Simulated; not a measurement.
# BeK4As2, PBEsol with spin-orbit coupling: a self-consistent calculation at fixed positions

Program: an electronic-structure code (development build), plane waves with its own PAW datasets. The cell is strained, with displaced atoms. It was generated, and needn't be a real material.

## Input

Lengths are in Å, energies in eV and positions fractional. Keys for the starting density, mixing and convergence are left out.

```yaml
crystal:
  lattice:
    - [2.717832, 4.860031, -0.031601]
    - [-2.783638, 4.898024, -0.004103]
    - [-0.019693, -3.283888, 8.381085]
  atoms:
    - { symbol: Be, position: [0.992024, 0.997063, 0.9995] }
    - { symbol: K, position: [0.376807, 0.377215, 0.130928] }
    - { symbol: K, position: [0.632575, 0.634377, 0.878767] }
    - { symbol: As, position: [0.07742, 0.080541, 0.239923] }
    - { symbol: As, position: [0.934229, 0.902893, 0.758952] }
    - { symbol: K, position: [0.207949, 0.205276, 0.621317] }
    - { symbol: K, position: [0.799767, 0.786313, 0.377118] }
kpoints:
  mp_grid: { grid: [4, 4, 2], shift: [0.0, 0.0, 0.5] }
magnetization:
  noncollinear: true
  spin_orbit: true
scf:
  occupations: { method: fermi_dirac }
hamiltonian:
  pseudopotentials: { kind: paw_fr }
  xc: pbesol
basis:
  ecutwfc: 420
```

## Result

- Free energy: -15783.4782 eV per cell, -2254.7826 eV per atom (its zero depends on the PAW datasets)
- Energy extrapolated to zero smearing: -15783.4779 eV per cell
- Valence electrons: 68
- k-points at the start of the run: 16
- Spin: spinor wavefunctions, with every site's spin moment under 0.01 μB

Electrons near each atom are the smooth valence density's integral over a sphere (radii in Å: Be 1.31, K 1.40, As 1.40). The spheres may overlap, only waves up to 11 Å⁻¹ are summed, and the values aren't ionic charges.

| Atom | Electrons |
|---|---|
| Be 1 | 2.24 |
| K 2 | 7.85 |
| K 3 | 7.85 |
| As 4 | 14.15 |
| As 5 | 14.14 |
| K 6 | 7.85 |
| K 7 | 7.85 |

Long-wave Fourier components of the smooth valence density, as its integral over the cell times exp(-iG·r), in electrons:

| h k l | d, Å | Re | Im |
|---|---|---|---|
| 0 0 1 | 8.369 | 3.16 | -0.38 |
| 1 1 -1 | 4.796 | 17.3 | 0.70 |
| 0 1 0 | 4.738 | 17.0 | 1.59 |
| 1 0 0 | 4.670 | 18.7 | -0.60 |
| 1 1 0 | 4.536 | 2.67 | 0.29 |
| 0 1 -1 | 4.492 | 4.75 | 0.49 |
| 1 0 -1 | 4.472 | 2.18 | -0.10 |
| 0 0 2 | 4.184 | -23.1 | -0.15 |
| 1 1 -2 | 3.866 | -15.5 | -0.03 |
| 0 1 1 | 3.832 | -16.5 | 0.39 |
| 1 0 1 | 3.772 | -14.4 | 0.93 |
| 1 1 1 | 3.486 | 1.58 | -0.96 |
| 1 0 -2 | 3.478 | 1.41 | 0.72 |
| 0 1 -2 | 3.468 | 2.93 | -0.37 |

This state isn't known to be the ground state.
